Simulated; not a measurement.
# Cs2NaVCl6, a composed functional: a self-consistent calculation at fixed positions

Program: an electronic-structure code (development build), plane waves with its own PAW datasets. The cell is disordered. It was generated, and needn't be a real material.

## Input

Lengths are in Å, energies in eV and positions fractional. Keys for the starting density, mixing and convergence are left out.

```yaml
crystal:
  lattice:
    - [6.849942, 0.83906, 0.778111]
    - [0.855936, 6.877043, -0.413163]
    - [0.500962, -0.297775, 6.76281]
  atoms:
    - { symbol: Cs, position: [0.108328, 0.837522, 0.338225] }
    - { symbol: Cs, position: [0.796481, 0.397447, 0.17282] }
    - { symbol: Na, position: [0.266335, 0.032881, 0.851133] }
    - { symbol: V, position: [0.048772, 0.367606, 0.611601] }
    - { symbol: Cl, position: [0.586998, 0.90311, 0.252877] }
    - { symbol: Cl, position: [0.629209, 0.048282, 0.585231] }
    - { symbol: Cl, position: [0.761061, 0.739566, 0.730455] }
    - { symbol: Cl, position: [0.472308, 0.666981, 0.590577] }
    - { symbol: Cl, position: [0.249604, 0.535308, 0.882572] }
    - { symbol: Cl, position: [0.621213, 0.381728, 0.744352] }
kpoints:
  mp_grid: { grid: [3, 3, 3], shift: [0.0, 0.5, 0.0] }
magnetization:
  spin_polarized: false
scf:
  occupations: { method: methfessel_paxton, width: 0.0905 }
  lower_state_search: "off"
hamiltonian:
  pseudopotentials: { kind: paw }
  xc: { exchange: r2scan, correlation: pbe }
basis:
  ecutwfc: 500
```

## Result

- Free energy: -22279.2992 eV per cell, -2227.9299 eV per atom (its zero depends on the PAW datasets)
- Energy extrapolated to zero smearing: -22279.3015 eV per cell
- Valence electrons: 82
- k-points at the start of the run: 14
- Spin: not polarised

Electrons near each atom are the smooth valence density's integral over a sphere (radii in Å: Cs 1.40, Na 1.40, V 1.40, Cl 1.28). The spheres may overlap, only waves up to 11 Å⁻¹ are summed, and the values aren't ionic charges.

| Atom | Electrons |
|---|---|
| Cs 1 | 6.70 |
| Cs 2 | 6.69 |
| Na 3 | 8.14 |
| V 4 | 11.48 |
| Cl 5 | 6.20 |
| Cl 6 | 6.19 |
| Cl 7 | 6.24 |
| Cl 8 | 6.32 |
| Cl 9 | 6.25 |
| Cl 10 | 6.19 |

Long-wave Fourier components of the smooth valence density, as the integral over the cell of the density times exp(-iG·r), in electrons:

| h k l | d, Å | Re | Im |
|---|---|---|---|
| 0 1 0 | 6.680 | -4.82 | 2.20 |
| 0 0 1 | 6.611 | -11.3 | 18.8 |
| 1 0 0 | 6.604 | -2.13 | 1.60 |
| 1 1 0 | 5.447 | -7.44 | -10.7 |
| 1 0 1 | 5.249 | 4.24 | -8.16 |
| 0 1 -1 | 5.072 | -6.38 | 7.01 |
| 0 1 1 | 4.397 | 6.40 | -8.93 |
| 1 1 1 | 4.324 | 6.29 | -6.70 |
| 1 0 -1 | 4.251 | -7.38 | -2.91 |
| 1 -1 0 | 4.189 | -8.65 | 4.97 |
| 1 1 -1 | 4.093 | 1.25 | 6.26 |
| 1 -1 1 | 3.955 | -0.18 | -5.23 |
| 1 2 0 | 3.346 | -10.7 | 3.14 |
| 0 2 0 | 3.340 | 7.21 | 12.4 |

This state isn't known to be the ground state.
